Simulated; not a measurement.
# As2Mg2Na2, PBE: a self-consistent calculation at fixed positions

Program: an electronic-structure code (development build), plane waves with its own PAW datasets. The cell matches entry 8103917 of the Crystallography Open Database, at 1.008 times its volume per atom.

## Input

Lengths are in Å, energies in eV and positions fractional. Keys for the starting density, mixing and convergence are left out.

```yaml
crystal:
  lattice:
    - [4.428309, 0.0, 0.0]
    - [0.0, 4.428309, 0.0]
    - [0.0, 0.0, 7.148255]
  atoms:
    - { symbol: As, position: [0.25, 0.25, 0.21441] }
    - { symbol: As, position: [0.75, 0.75, 0.78559] }
    - { symbol: Mg, position: [0.75, 0.25, 0.0] }
    - { symbol: Mg, position: [0.25, 0.75, 0.0] }
    - { symbol: Na, position: [0.25, 0.25, 0.63048] }
    - { symbol: Na, position: [0.75, 0.75, 0.36952] }
kpoints:
  mp_grid: { grid: [4, 4, 3], shift: [0.0, 0.0, 0.0] }
magnetization:
  spin_polarized: false
scf:
  occupations: { method: fermi_dirac }
  lower_state_search: "off"
hamiltonian:
  pseudopotentials: { kind: paw }
  xc: pbe
basis:
  ecutwfc: 420
```

## Result

- Free energy: -16536.5123 eV per cell, -2756.0854 eV per atom (its zero depends on the PAW datasets)
- Energy extrapolated to zero smearing: -16536.5116 eV per cell
- Valence electrons: 68
- k-points at the start of the run: 12
- Spin: not polarised

Electrons near each atom are the smooth valence density's integral over a sphere (radii in Å: As 1.40, Mg 1.40, Na 1.40). The spheres may overlap, only waves up to 11 Å⁻¹ are summed, and the values aren't ionic charges.

| Atom | Electrons |
|---|---|
| As 1 | 14.14 |
| As 2 | 14.14 |
| Mg 3 | 9.03 |
| Mg 4 | 9.03 |
| Na 5 | 8.21 |
| Na 6 | 8.21 |

Long-wave Fourier components of the smooth valence density, as its integral over the cell times exp(-iG·r), in electrons:

| h k l | d, Å | Re | Im |
|---|---|---|---|
| 0 0 1 | 7.148 | 13.2 | 0.00 |
| 0 1 1 | 3.764 | -12.1 | 0.00 |
| 0 1 -1 | 3.764 | 12.1 | 0.00 |
| 1 0 1 | 3.764 | -12.1 | 0.00 |
| 1 0 -1 | 3.764 | 12.1 | 0.00 |
| 0 0 2 | 3.574 | -6.07 | 0.00 |
| 1 1 0 | 3.131 | -19.9 | 0.00 |
| 1 -1 0 | 3.131 | 19.9 | 0.00 |
| 1 1 1 | 2.868 | 18.4 | 0.00 |
| 1 1 -1 | 2.868 | 18.4 | 0.00 |
| 1 -1 1 | 2.868 | -18.4 | 0.00 |
| 1 -1 -1 | 2.868 | -18.4 | 0.00 |
| 0 1 2 | 2.781 | -21.2 | 0.00 |
| 0 1 -2 | 2.781 | 21.2 | 0.00 |

This state isn't known to be the ground state.
